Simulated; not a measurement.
# Se2Au4Lu2S4Na2, PBE: a self-consistent calculation at fixed positions

Program: an electronic-structure code (development build), plane waves with its own PAW datasets. The cell is a stack of two films. It was generated, and needn't be a real material.

## Input

Lengths are in Å, energies in eV and positions fractional. Keys for the starting density, mixing and convergence are left out.

```yaml
crystal:
  lattice:
    - [4.088958, -0.020179, 0.011147]
    - [2.027004, 3.525199, -0.021464]
    - [0.054909, -0.153789, 20.274541]
  atoms:
    - { symbol: Se, position: [0.654633, 0.330836, 0.093595] }
    - { symbol: Se, position: [0.947963, 0.618175, 0.285723] }
    - { symbol: Au, position: [0.917482, 0.608069, 0.147288] }
    - { symbol: Au, position: [0.286121, 0.941233, 0.335861] }
    - { symbol: Au, position: [0.251674, 0.969815, 0.045767] }
    - { symbol: Au, position: [0.568519, 0.280069, 0.233323] }
    - { symbol: Lu, position: [0.385866, 0.836366, 0.503226] }
    - { symbol: Lu, position: [0.041249, 0.585321, 0.772721] }
    - { symbol: S, position: [0.750403, 0.190911, 0.424136] }
    - { symbol: S, position: [0.403921, 0.894126, 0.725812] }
    - { symbol: S, position: [0.018317, 0.550967, 0.554314] }
    - { symbol: S, position: [0.738049, 0.221775, 0.848351] }
    - { symbol: Na, position: [0.757254, 0.199891, 0.640193] }
    - { symbol: Na, position: [0.420437, 0.888989, 0.93065] }
kpoints:
  mp_grid: { grid: [5, 5, 1], shift: [0.5, 0.0, 0.0] }
magnetization:
  spin_polarized: false
scf:
  occupations: { method: fermi_dirac, width: 0.0852 }
  lower_state_search: "off"
hamiltonian:
  pseudopotentials: { kind: paw }
  xc: pbe
basis:
  ecutwfc: 420
```

## Result

- Free energy: -99589.3551 eV per cell, -7113.5254 eV per atom (its zero depends on the PAW datasets)
- Energy extrapolated to zero smearing: -99589.3226 eV per cell
- Valence electrons: 200
- k-points at the start of the run: 13
- Spin: not polarised

Electrons near each atom are the smooth valence density's integral over a sphere (radii in Å: Se 1.40, Au 1.40, Lu 1.40, S 1.32, Na 1.40). The spheres may overlap, only waves up to 11 Å⁻¹ are summed, and the values aren't ionic charges.

| Atom | Electrons |
|---|---|
| Se 1 | 15.60 |
| Se 2 | 15.30 |
| Au 3 | 18.08 |
| Au 4 | 17.90 |
| Au 5 | 18.05 |
| Au 6 | 17.95 |
| Lu 7 | 22.92 |
| Lu 8 | 22.95 |
| S 9 | 5.30 |
| S 10 | 5.56 |
| S 11 | 5.53 |
| S 12 | 5.36 |
| Na 13 | 8.31 |
| Na 14 | 8.43 |

Long-wave Fourier components of the smooth valence density, as its integral over the cell times exp(-iG·r), in electrons:

| h k l | d, Å | Re | Im |
|---|---|---|---|
| 0 0 1 | 20.273 | 4.21 | -33.9 |
| 0 0 2 | 10.136 | -18.7 | -14.0 |
| 0 0 3 | 6.758 | -15.6 | -17.9 |
| 0 0 4 | 5.068 | 27.9 | -36.3 |
| 0 0 5 | 4.054 | -29.8 | 8.50 |
| 1 0 0 | 3.555 | -0.69 | -9.40 |
| 0 1 0 | 3.535 | 0.57 | 20.3 |
| 1 1 0 | 3.525 | -3.43 | -17.0 |
| 1 0 1 | 3.509 | 13.6 | 20.8 |
| 1 0 -1 | 3.494 | 0.02 | -2.16 |
| 0 1 -1 | 3.491 | -2.53 | -11.5 |
| 1 1 -1 | 3.474 | 3.09 | 12.9 |
| 0 1 1 | 3.473 | -16.5 | -15.5 |
| 1 1 1 | 3.471 | -9.20 | 3.18 |

This state isn't known to be the ground state.
